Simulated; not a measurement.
# K2Nb2Se4, LDA with spin-orbit coupling: a self-consistent calculation at fixed positions

Program: an electronic-structure code (development build), plane waves with its own PAW datasets. The cell is a known structure type with other elements put in, at an estimated volume. It was generated, and needn't be a real material.

## Input

Lengths are in Å, energies in eV and positions fractional. Keys for the starting density, mixing and convergence are left out.

```yaml
crystal:
  lattice:
    - [0.0, 6.988496, 0.0]
    - [4.03481, 0.0, 0.0]
    - [0.0, -2.329495, 7.10647]
  atoms:
    - { symbol: K, position: [0.0, 0.0, 0.0] }
    - { symbol: K, position: [0.5, 0.5, 0.0] }
    - { symbol: Nb, position: [0.0, 0.5, 0.5], spin: 1, spin_axis: [0.0, -0.31149, 0.95025] }
    - { symbol: Nb, position: [0.5, 0.0, 0.5], spin: -1, spin_axis: [0.0, -0.31149, 0.95025] }
    - { symbol: Se, position: [0.23958, 0.0, 0.71874] }
    - { symbol: Se, position: [0.73958, 0.5, 0.71874] }
    - { symbol: Se, position: [0.26042, 0.5, 0.28126] }
    - { symbol: Se, position: [0.76042, 0.0, 0.28126] }
kpoints:
  mp_grid: { grid: [3, 5, 3], shift: [0.0, 0.5, 0.5] }
magnetization:
  noncollinear: true
  spin_orbit: true
scf:
  occupations: { method: fermi_dirac }
hamiltonian:
  pseudopotentials: { kind: paw_fr }
  xc: lda
basis:
  ecutwfc: 420
```

## Result

- Free energy: -33419.3519 eV per cell, -4177.4190 eV per atom (its zero depends on the PAW datasets)
- Energy extrapolated to zero smearing: -33419.2568 eV per cell
- Valence electrons: 108
- k-points at the start of the run: 15
- Spin: spinor wavefunctions
- Total spin moment of the cell: about (0.0, 0.0, 0.0) μB

Electrons near each atom are the smooth valence density's integral over a sphere (radii in Å: K 1.40, Nb 1.40, Se 1.40). The spheres may overlap, only waves up to 11 Å⁻¹ are summed, and the values aren't ionic charges. The spin moments are the program's own, under a smooth weight round each atom that overlaps its neighbours', so an atom can show some of a neighbour's spin and they needn't add up to the total.

| Atom | Electrons | Spin moment (x, y, z), μB |
|---|---|---|
| K 1 | 7.91 | 0.00, 0.00, 0.00 |
| K 2 | 7.91 | 0.00, 0.00, 0.00 |
| Nb 3 | 10.96 | 0.00, -0.31, 0.18 |
| Nb 4 | 10.96 | 0.00, 0.31, -0.18 |
| Se 5 | 15.03 | 0.00, 0.00, 0.00 |
| Se 6 | 15.03 | 0.00, 0.00, 0.00 |
| Se 7 | 15.03 | 0.00, 0.00, 0.00 |
| Se 8 | 15.03 | 0.00, 0.00, 0.00 |

Long-wave Fourier components of the smooth valence density, as the integral over the cell of the density times exp(-iG·r), in electrons:

| h k l | d, Å | Re | Im |
|---|---|---|---|
| 0 0 1 | 7.106 | -18.5 | 0.00 |
| 0 0 2 | 3.553 | -17.4 | 0.00 |
| 1 1 0 | 3.448 | -1.02 | 0.00 |
| 1 -1 0 | 3.448 | -1.02 | 0.00 |
| 2 0 -1 | 3.448 | -1.01 | 0.00 |
| 2 0 0 | 3.320 | -20.1 | 0.00 |
| 1 1 -1 | 3.320 | -20.1 | 0.00 |
| 1 -1 -1 | 3.320 | -20.1 | 0.00 |
| 1 1 1 | 2.922 | 64.2 | 0.00 |
| 1 -1 1 | 2.922 | 64.2 | 0.00 |
| 2 0 -2 | 2.922 | 64.1 | 0.00 |
| 2 0 1 | 2.703 | 10.2 | 0.00 |
| 1 1 -2 | 2.703 | 10.2 | 0.00 |
| 1 -1 -2 | 2.703 | 10.2 | 0.00 |

This state isn't known to be the ground state.
